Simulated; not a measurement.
# Ir7NiY4Si8, r2SCAN: a self-consistent calculation at fixed positions

Program: an electronic-structure code (development build), plane waves with its own PAW datasets. The cell is a crystal's, with a point defect. It was generated, and needn't be a real material.

## Input

Lengths are in Å, energies in eV and positions fractional. Keys for the starting density, mixing and convergence are left out.

```yaml
crystal:
  lattice:
    - [8.271894, 0.004808, -0.007954]
    - [0.002404, 4.13737, -0.001228]
    - [4.126454, -0.000528, 9.867461]
  atoms:
    - { symbol: Ir, position: [0.358225, 0.247442, 0.001684] }
    - { symbol: Ir, position: [0.86078, 0.234876, 0.008109] }
    - { symbol: Ir, position: [0.127812, 0.752768, 0.000627] }
    - { symbol: Ni, position: [0.625747, 0.765966, 0.994729] }
    - { symbol: Ir, position: [0.304246, 0.239437, 0.625326] }
    - { symbol: Ir, position: [0.809892, 0.231088, 0.619429] }
    - { symbol: Ir, position: [0.196181, 0.748738, 0.374977] }
    - { symbol: Ir, position: [0.672921, 0.753639, 0.384296] }
    - { symbol: "Y", position: [0.494614, 0.245821, 0.250725] }
    - { symbol: "Y", position: [0.000101, 0.247739, 0.245966] }
    - { symbol: "Y", position: [0.002572, 0.767614, 0.742803] }
    - { symbol: "Y", position: [0.502265, 0.744529, 0.751888] }
    - { symbol: Si, position: [0.129124, 0.25014, 0.501416] }
    - { symbol: Si, position: [0.633971, 0.256894, 0.499777] }
    - { symbol: Si, position: [0.375804, 0.728541, 0.492851] }
    - { symbol: Si, position: [0.877292, 0.757431, 0.488677] }
    - { symbol: Si, position: [0.184957, 0.239427, 0.873389] }
    - { symbol: Si, position: [0.688113, 0.258461, 0.866409] }
    - { symbol: Si, position: [0.303436, 0.769447, 0.133496] }
    - { symbol: Si, position: [0.812372, 0.746759, 0.135781] }
kpoints:
  mp_grid: { grid: [3, 4, 2], shift: [0.0, 0.0, 0.5] }
magnetization:
  spin_polarized: false
scf:
  occupations: { method: fermi_dirac, width: 0.0642 }
  lower_state_search: "off"
hamiltonian:
  pseudopotentials: { kind: paw }
  xc: r2scan
basis:
  ecutwfc: 500
```

## Result

- Free energy: -110058.5094 eV per cell, -5502.9255 eV per atom (its zero depends on the PAW datasets)
- Energy extrapolated to zero smearing: -110058.4410 eV per cell
- Valence electrons: 213
- k-points at the start of the run: 12
- Spin: not polarised

Electrons near each atom are the smooth valence density's integral over a sphere (radii in Å: Ir 1.40, Ni 1.38, Y 1.40, Si 1.40). The spheres may overlap, only waves up to 11 Å⁻¹ are summed, and the values aren't ionic charges.

| Atom | Electrons |
|---|---|
| Ir 1 | 16.24 |
| Ir 2 | 16.16 |
| Ir 3 | 16.27 |
| Ni 4 | 17.70 |
| Ir 5 | 16.40 |
| Ir 6 | 16.46 |
| Ir 7 | 16.49 |
| Ir 8 | 16.54 |
| Y 9 | 8.82 |
| Y 10 | 8.83 |
| Y 11 | 8.81 |
| Y 12 | 8.80 |
| Si 13 | 3.95 |
| Si 14 | 4.01 |
| Si 15 | 4.11 |
| Si 16 | 3.89 |
| Si 17 | 4.04 |
| Si 18 | 3.68 |
| Si 19 | 3.95 |
| Si 20 | 3.84 |

Long-wave Fourier components of the smooth valence density, as its integral over the cell times exp(-iG·r), in electrons:

| h k l | d, Å | Re | Im |
|---|---|---|---|
| 0 0 1 | 9.871 | 14.4 | -0.71 |
| 1 0 0 | 7.635 | -2.31 | -0.62 |
| 1 0 1 | 7.624 | -1.02 | 0.81 |
| 1 0 -1 | 5.155 | 0.44 | 0.68 |
| 1 0 2 | 5.145 | -1.27 | -1.65 |
| 0 0 2 | 4.936 | 37.1 | -1.10 |
| 0 1 0 | 4.137 | 6.59 | 2.67 |
| 2 0 1 | 4.136 | -0.79 | -3.10 |
| 2 0 0 | 3.817 | -19.1 | -5.18 |
| 0 1 -1 | 3.817 | -9.90 | 0.61 |
| 0 1 1 | 3.815 | 13.2 | 3.73 |
| 2 0 2 | 3.812 | 7.64 | -2.46 |
| 1 1 0 | 3.639 | -0.87 | -2.03 |
| 1 1 1 | 3.638 | -3.77 | -1.11 |

This state isn't known to be the ground state.
